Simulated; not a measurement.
# P8Ho6, r2SCAN: a self-consistent calculation at fixed positions

Program: an electronic-structure code (development build), plane waves with its own PAW datasets. The cell is a known structure type with other elements put in, then strained and with its atoms displaced. It was generated, and needn't be a real material.

## Input

Lengths are in Å, energies in eV and positions fractional. Keys for the starting density, mixing and convergence are left out.

```yaml
crystal:
  lattice:
    - [-0.078364, 8.558017, 2.880817]
    - [-0.009781, 0.03868, 5.645725]
    - [6.820897, -0.080287, -2.835019]
  atoms:
    - { symbol: P, position: [0.975314, 0.855423, 0.149319] }
    - { symbol: P, position: [0.014896, 0.640938, 0.825284] }
    - { symbol: P, position: [0.519123, 0.893725, 0.315296] }
    - { symbol: P, position: [0.492508, 0.145943, 0.703248] }
    - { symbol: P, position: [0.846992, 0.379297, 0.670701] }
    - { symbol: P, position: [0.162999, 0.550476, 0.343319] }
    - { symbol: P, position: [0.374007, 0.020019, 0.828682] }
    - { symbol: P, position: [0.679256, 0.473576, 0.161474] }
    - { symbol: Ho, position: [0.051546, 0.181721, 0.9329] }
    - { symbol: Ho, position: [0.521526, 0.470278, 0.528167] }
    - { symbol: Ho, position: [0.151402, 0.172974, 0.480515] }
    - { symbol: Ho, position: [0.820504, 0.790206, 0.527165] }
    - { symbol: Ho, position: [0.647798, 0.893393, 0.994632] }
    - { symbol: Ho, position: [0.36046, 0.537624, 0.983416] }
kpoints:
  mp_grid: { grid: [2, 4, 3], shift: [0.5, 0.0, 0.0] }
magnetization:
  spin_polarized: false
scf:
  occupations: { method: fermi_dirac }
  lower_state_search: standard
hamiltonian:
  pseudopotentials: { kind: paw }
  xc: r2scan
basis:
  ecutwfc: 500
```

## Result

- Free energy: -74055.0996 eV per cell, -5289.6500 eV per atom (its zero depends on the PAW datasets)
- Energy extrapolated to zero smearing: -74053.9690 eV per cell
- Valence electrons: 166
- k-points at the start of the run: 12
- Spin: not polarised

Electrons near each atom are the smooth valence density's integral over a sphere (radii in Å: P 1.39, Ho 1.40). The spheres may overlap, only waves up to 11 Å⁻¹ are summed, and the values aren't ionic charges.

| Atom | Electrons |
|---|---|
| P 1 | 4.45 |
| P 2 | 4.75 |
| P 3 | 4.60 |
| P 4 | 5.14 |
| P 5 | 4.64 |
| P 6 | 4.35 |
| P 7 | 5.11 |
| P 8 | 4.50 |
| Ho 9 | 18.89 |
| Ho 10 | 18.88 |
| Ho 11 | 18.88 |
| Ho 12 | 18.90 |
| Ho 13 | 18.97 |
| Ho 14 | 19.04 |

Long-wave Fourier components of the smooth valence density, as its integral over the cell times exp(-iG·r), in electrons:

| h k l | d, Å | Re | Im |
|---|---|---|---|
| 1 0 0 | 8.537 | -5.57 | 0.09 |
| 0 0 1 | 6.815 | 0.31 | 15.3 |
| 1 0 -1 | 5.372 | -4.50 | -9.18 |
| 1 0 1 | 5.281 | -5.44 | -5.66 |
| 1 1 -1 | 5.021 | 1.53 | 4.95 |
| 1 1 0 | 4.991 | -11.5 | -4.20 |
| 0 1 0 | 4.975 | -1.91 | -0.40 |
| 0 1 -1 | 4.967 | 0.46 | 4.21 |
| 2 0 0 | 4.269 | 13.0 | -15.9 |
| 2 1 -1 | 3.885 | 29.5 | -24.3 |
| 2 1 0 | 3.854 | -33.4 | -43.2 |
| 1 -1 0 | 3.832 | 54.5 | 27.5 |
| 1 -1 1 | 3.811 | -23.4 | 43.0 |
| 2 0 -1 | 3.646 | 13.2 | -8.84 |

This state isn't known to be the ground state.
